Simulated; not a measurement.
# Al12Mo3Pd, PBE: a self-consistent calculation at fixed positions

Program: an electronic-structure code (development build), plane waves with its own PAW datasets. The cell is a crystal's, with a point defect. It was generated, and needn't be a real material.

## Input

Lengths are in Å, energies in eV and positions fractional. Keys for the starting density, mixing and convergence are left out.

```yaml
crystal:
  lattice:
    - [-0.060344, 3.512391, -0.041184]
    - [8.165525, -1.893843, 0.232286]
    - [1.501258, 0.065052, -8.108618]
  atoms:
    - { symbol: Al, position: [0.050208, 0.997026, 0.865414] }
    - { symbol: Al, position: [0.912664, 0.766007, 0.634976] }
    - { symbol: Al, position: [0.514575, 0.99588, 0.075351] }
    - { symbol: Al, position: [0.787266, 0.540591, 0.946868] }
    - { symbol: Mo, position: [0.028209, 0.994256, 0.37609] }
    - { symbol: Al, position: [0.209703, 0.50631, 0.725498] }
    - { symbol: Al, position: [0.137934, 0.277662, 0.473048] }
    - { symbol: Pd, position: [0.351187, 0.757443, 0.908201] }
    - { symbol: Al, position: [0.345987, 0.483313, 0.204345] }
    - { symbol: Al, position: [0.649902, 0.269401, 0.763405] }
    - { symbol: Al, position: [0.426221, 0.026161, 0.609835] }
    - { symbol: Mo, position: [0.810034, 0.503629, 0.453296] }
    - { symbol: Al, position: [0.574093, 0.229237, 0.296832] }
    - { symbol: Al, position: [0.370173, 0.72255, 0.385146] }
    - { symbol: Mo, position: [0.154443, 0.273966, 0.022319] }
    - { symbol: Al, position: [0.909077, 0.764886, 0.11234] }
kpoints:
  mp_grid: { grid: [5, 3, 3], shift: [0.5, 0.0, 0.0] }
magnetization:
  spin_polarized: false
scf:
  occupations: { method: fermi_dirac, width: 0.0142 }
  lower_state_search: "off"
hamiltonian:
  pseudopotentials: { kind: paw }
  xc: pbe
basis:
  ecutwfc: 420
```

## Result

- Free energy: -28289.6663 eV per cell, -1768.1041 eV per atom (its zero depends on the PAW datasets)
- Energy extrapolated to zero smearing: -28289.6636 eV per cell
- Valence electrons: 96
- k-points at the start of the run: 23
- Spin: not polarised

Electrons near each atom are the smooth valence density's integral over a sphere (radii in Å: Al 1.40, Mo 1.40, Pd 1.40). The spheres may overlap, only waves up to 11 Å⁻¹ are summed, and the values aren't ionic charges.

| Atom | Electrons |
|---|---|
| Al 1 | 2.60 |
| Al 2 | 2.39 |
| Al 3 | 2.49 |
| Al 4 | 2.69 |
| Mo 5 | 12.88 |
| Al 6 | 2.49 |
| Al 7 | 2.82 |
| Pd 8 | 17.82 |
| Al 9 | 2.64 |
| Al 10 | 2.39 |
| Al 11 | 2.59 |
| Mo 12 | 13.01 |
| Al 13 | 2.80 |
| Al 14 | 2.51 |
| Mo 15 | 12.75 |
| Al 16 | 2.71 |

Long-wave Fourier components of the smooth valence density, as its integral over the cell times exp(-iG·r), in electrons:

| h k l | d, Å | Re | Im |
|---|---|---|---|
| 0 0 1 | 8.143 | 5.44 | -3.92 |
| 0 1 0 | 8.034 | -1.43 | 4.97 |
| 0 1 1 | 6.229 | -7.67 | -0.29 |
| 0 1 -1 | 5.317 | 10.8 | 6.05 |
| 0 0 2 | 4.072 | 22.6 | 24.5 |
| 0 2 0 | 4.017 | -3.43 | 4.27 |
| 0 1 2 | 3.886 | -20.9 | 2.31 |
| 0 2 1 | 3.850 | -32.6 | -9.72 |
| 1 -1 0 | 3.456 | 0.91 | 1.34 |
| 0 1 -2 | 3.422 | 6.05 | -5.93 |
| 1 0 0 | 3.403 | 8.62 | -11.6 |
| 0 2 -1 | 3.397 | -30.7 | 16.3 |
| 1 0 1 | 3.203 | -4.61 | -29.5 |
| 1 -1 -1 | 3.196 | 0.38 | 30.3 |

This state isn't known to be the ground state.
